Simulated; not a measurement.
# Si3O6, a composed functional: a self-consistent calculation at fixed positions

Program: an electronic-structure code (development build), plane waves with its own PAW datasets. The cell matches entry 7103014 of the Crystallography Open Database, at 0.988 times its volume per atom.

## Input

Lengths are in Å, energies in eV and positions fractional. Keys for the starting density, mixing and convergence are left out.

```yaml
crystal:
  lattice:
    - [4.89153098, 0.0, 0.0]
    - [-2.44576549, 4.23618633, 0.0]
    - [0.0, 0.0, 5.3818294]
  atoms:
    - { symbol: Si, position: [0.4697, 0.0, 0.16667] }
    - { symbol: Si, position: [0.0, 0.4697, 0.83334] }
    - { symbol: Si, position: [0.5303, 0.5303, 0.5] }
    - { symbol: O, position: [0.4133, 0.2672, 0.2855] }
    - { symbol: O, position: [0.7328, 0.1461, 0.95217] }
    - { symbol: O, position: [0.8539, 0.5867, 0.61883] }
    - { symbol: O, position: [0.2672, 0.4133, 0.7145] }
    - { symbol: O, position: [0.1461, 0.7328, 0.04783] }
    - { symbol: O, position: [0.5867, 0.8539, 0.38117] }
kpoints:
  mp_grid: { grid: [4, 4, 4], shift: [0.0, 0.0, 0.0] }
magnetization:
  spin_polarized: false
scf:
  occupations: { method: tetrahedron }
  lower_state_search: "off"
hamiltonian:
  pseudopotentials: { kind: paw }
  xc: { exchange: rpw86, correlation: none }
basis:
  ecutwfc: 420
```

## Result

- Free energy: -5302.2255 eV per cell, -589.1362 eV per atom (its zero depends on the PAW datasets)
- Valence electrons: 48
- k-points at the start of the run: 13
- Spin: not polarised

Electrons near each atom are the smooth valence density's integral over a sphere (radii in Å: Si 1.40, O 0.95). The spheres may overlap, only waves up to 11 Å⁻¹ are summed, and the values aren't ionic charges.

| Atom | Electrons |
|---|---|
| Si 1 | 7.58 |
| Si 2 | 7.58 |
| Si 3 | 7.58 |
| O 4 | 6.02 |
| O 5 | 6.02 |
| O 6 | 6.02 |
| O 7 | 6.02 |
| O 8 | 6.02 |
| O 9 | 6.02 |

Long-wave Fourier components of the smooth valence density, as its integral over the cell times exp(-iG·r), in electrons:

| h k l | d, Å | Re | Im |
|---|---|---|---|
| 0 1 0 | 4.236 | -5.41 | 0.00 |
| 1 0 0 | 4.236 | -5.41 | 0.00 |
| 1 -1 0 | 4.236 | -5.41 | 0.00 |
| 0 1 1 | 3.329 | 6.74 | -11.7 |
| 0 1 -1 | 3.329 | 3.93 | 6.80 |
| 1 0 1 | 3.329 | 3.93 | 6.80 |
| 1 0 -1 | 3.329 | 6.74 | -11.7 |
| 1 -1 1 | 3.329 | -13.5 | 0.00 |
| 1 -1 -1 | 3.329 | -7.86 | 0.00 |
| 1 1 0 | 2.446 | -5.23 | 9.34 |
| 1 -2 0 | 2.446 | -5.23 | 9.34 |
| 2 -1 0 | 2.446 | -5.23 | -9.34 |
| 0 1 2 | 2.271 | 7.78 | 13.5 |
| 0 1 -2 | 2.271 | 0.89 | -1.53 |

This state isn't known to be the ground state.
